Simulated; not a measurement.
# Tl2Fe2Se4, a composed functional: a self-consistent calculation at fixed positions

Program: an electronic-structure code (development build), plane waves with its own PAW datasets. The cell is a known structure type with other elements put in, then strained and with its atoms displaced. It was generated, and needn't be a real material.

## Input

Lengths are in Å, energies in eV and positions fractional. Keys for the starting density, mixing and convergence are left out.

```yaml
crystal:
  lattice:
    - [0.032057, 5.303811, -0.072968]
    - [5.890808, -2.616716, 0.079718]
    - [2.745566, 2.7521, -6.141898]
  atoms:
    - { symbol: Tl, position: [0.011382, 0.730685, 0.631343] }
    - { symbol: Tl, position: [0.935389, 0.268057, 0.358173] }
    - { symbol: Fe, position: [0.224932, 0.979878, 0.023165] }
    - { symbol: Fe, position: [0.784492, 0.024833, 0.002479] }
    - { symbol: Se, position: [0.252987, 0.208667, 0.708105] }
    - { symbol: Se, position: [0.740318, 0.786784, 0.298369] }
    - { symbol: Se, position: [0.418474, 0.721451, 0.901856] }
    - { symbol: Se, position: [0.597227, 0.275123, 0.084812] }
kpoints:
  mp_grid: { grid: [4, 4, 3], shift: [0.0, 0.0, 0.0] }
magnetization:
  spin_polarized: false
scf:
  occupations: { method: fermi_dirac }
  lower_state_search: "off"
hamiltonian:
  pseudopotentials: { kind: paw }
  xc:
    exchange: { pbe: { weight: 1.0, kappa: 0.71, mu: 0.169 } }
    correlation: lda
basis:
  ecutwfc: 420
```

## Result

- Free energy: -53803.9156 eV per cell, -6725.4894 eV per atom (its zero depends on the PAW datasets)
- Energy extrapolated to zero smearing: -53803.8121 eV per cell
- Valence electrons: 122
- k-points at the start of the run: 26
- Spin: not polarised

Electrons near each atom are the smooth valence density's integral over a sphere (radii in Å: Tl 1.40, Fe 1.40, Se 1.40). The spheres may overlap, only waves up to 11 Å⁻¹ are summed, and the values aren't ionic charges.

| Atom | Electrons |
|---|---|
| Tl 1 | 11.21 |
| Tl 2 | 11.20 |
| Fe 3 | 16.00 |
| Fe 4 | 16.12 |
| Se 5 | 15.17 |
| Se 6 | 15.24 |
| Se 7 | 14.99 |
| Se 8 | 15.11 |

Long-wave Fourier components of the smooth valence density, as its integral over the cell times exp(-iG·r), in electrons:

| h k l | d, Å | Re | Im |
|---|---|---|---|
| 0 0 1 | 6.123 | 30.9 | -1.61 |
| 0 1 0 | 5.410 | 27.9 | -0.37 |
| 0 1 1 | 5.227 | 19.4 | -4.31 |
| 1 0 1 | 4.774 | 9.41 | -2.06 |
| 1 -1 0 | 4.685 | 10.1 | -0.29 |
| 1 -1 1 | 4.226 | -4.96 | 3.80 |
| 1 0 0 | 4.163 | -0.48 | 3.81 |
| 1 0 2 | 3.463 | -13.0 | -1.28 |
| 0 1 -1 | 3.429 | 22.6 | 0.09 |
| 1 -1 -1 | 3.362 | -13.0 | -1.53 |
| 0 1 2 | 3.290 | -0.12 | -4.84 |
| 1 1 1 | 3.161 | 26.6 | -3.00 |
| 1 -2 0 | 3.135 | 18.2 | -3.68 |
| 0 0 2 | 3.062 | 11.0 | -2.35 |

This state isn't known to be the ground state.
